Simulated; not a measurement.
# Tb4Hg4, r2SCAN +U: a self-consistent calculation at fixed positions

Program: an electronic-structure code (development build), plane waves with its own PAW datasets. The cell is a slab in vacuum. It was generated, and needn't be a real material.

## Input

Lengths are in Å, energies in eV and positions fractional. Keys for the starting density, mixing and convergence are left out.

```yaml
crystal:
  lattice:
    - [3.725627, 0.0, 0.0]
    - [-0.156582, 3.729889, 0.0]
    - [0.0, 0.0, 29.87985281]
  atoms:
    - { symbol: Tb, position: [0.458482, 0.525316, 0.28447262] }
    - { symbol: Tb, position: [0.519013, 0.686486, 0.41441484] }
    - { symbol: Tb, position: [0.545882, 0.604717, 0.55082017] }
    - { symbol: Tb, position: [0.681712, 0.719033, 0.65906804] }
    - { symbol: Hg, position: [0.105383, 0.010518, 0.33214442] }
    - { symbol: Hg, position: [0.982139, 0.989817, 0.47378224] }
    - { symbol: Hg, position: [0.14502, 0.079614, 0.57779345] }
    - { symbol: Hg, position: [0.052915, 0.115927, 0.71552738] }
kpoints:
  mp_grid: { grid: [5, 5, 1], shift: [0.0, 0.5, 0.0] }
magnetization:
  spin_polarized: false
scf:
  occupations: { method: gaussian, width: 0.1792 }
hamiltonian:
  pseudopotentials: { kind: paw }
  xc: r2scan
  hubbard: { projectors: atomic, sites: [{ species: Tb, l: f, u_eff: 6.94 }] }
efield:
  axis: 3
  dipole_correction: true
basis:
  ecutwfc: 500
```

## Result

- Free energy: -95111.6789 eV per cell, -11888.9599 eV per atom (its zero depends on the PAW datasets)
- Energy extrapolated to zero smearing: -95111.6262 eV per cell
- Valence electrons: 156
- k-points at the start of the run: 13
- Spin: not polarised

Electrons near each atom are the smooth valence density's integral over a sphere (radii in Å: Tb 1.40, Hg 1.40). The spheres may overlap, only waves up to 11 Å⁻¹ are summed, and the values aren't ionic charges.

| Atom | Electrons |
|---|---|
| Tb 1 | 16.72 |
| Tb 2 | 16.65 |
| Tb 3 | 17.00 |
| Tb 4 | 16.72 |
| Hg 5 | 18.82 |
| Hg 6 | 18.74 |
| Hg 7 | 19.02 |
| Hg 8 | 18.66 |

Eigenvalues of the Hubbard occupation matrices (for one spin):

- Tb 1 4f: 0.01 0.01 0.01 1.00 1.00 1.00 1.00
- Tb 2 4f: 0.00 0.01 0.01 1.00 1.00 1.00 1.00
- Tb 3 4f: 0.01 0.01 0.01 1.00 1.00 1.00 1.00
- Tb 4 4f: 0.00 0.01 0.01 1.00 1.00 1.00 1.00

Long-wave Fourier components of the smooth valence density, as its integral over the cell times exp(-iG·r), in electrons:

| h k l | d, Å | Re | Im |
|---|---|---|---|
| 0 0 1 | 29.880 | -99.7 | 1.91 |
| 0 0 2 | 14.940 | 0.87 | -5.09 |
| 0 0 3 | 9.960 | 30.8 | 8.72 |
| 0 0 4 | 7.470 | 6.23 | -10.3 |
| 0 0 5 | 5.976 | -27.3 | 7.59 |
| 0 0 6 | 4.980 | -4.65 | -1.32 |
| 0 0 7 | 4.269 | 41.3 | -4.04 |
| 0 0 8 | 3.735 | -37.9 | 5.22 |
| 0 1 0 | 3.730 | 21.8 | 18.7 |
| 1 0 0 | 3.722 | 4.69 | -9.59 |
| 0 1 1 | 3.701 | -9.83 | -6.48 |
| 0 1 -1 | 3.701 | -23.4 | -29.1 |
| 1 0 1 | 3.694 | -13.1 | 18.9 |
| 1 0 -1 | 3.694 | 9.60 | -12.2 |

This state isn't known to be the ground state.
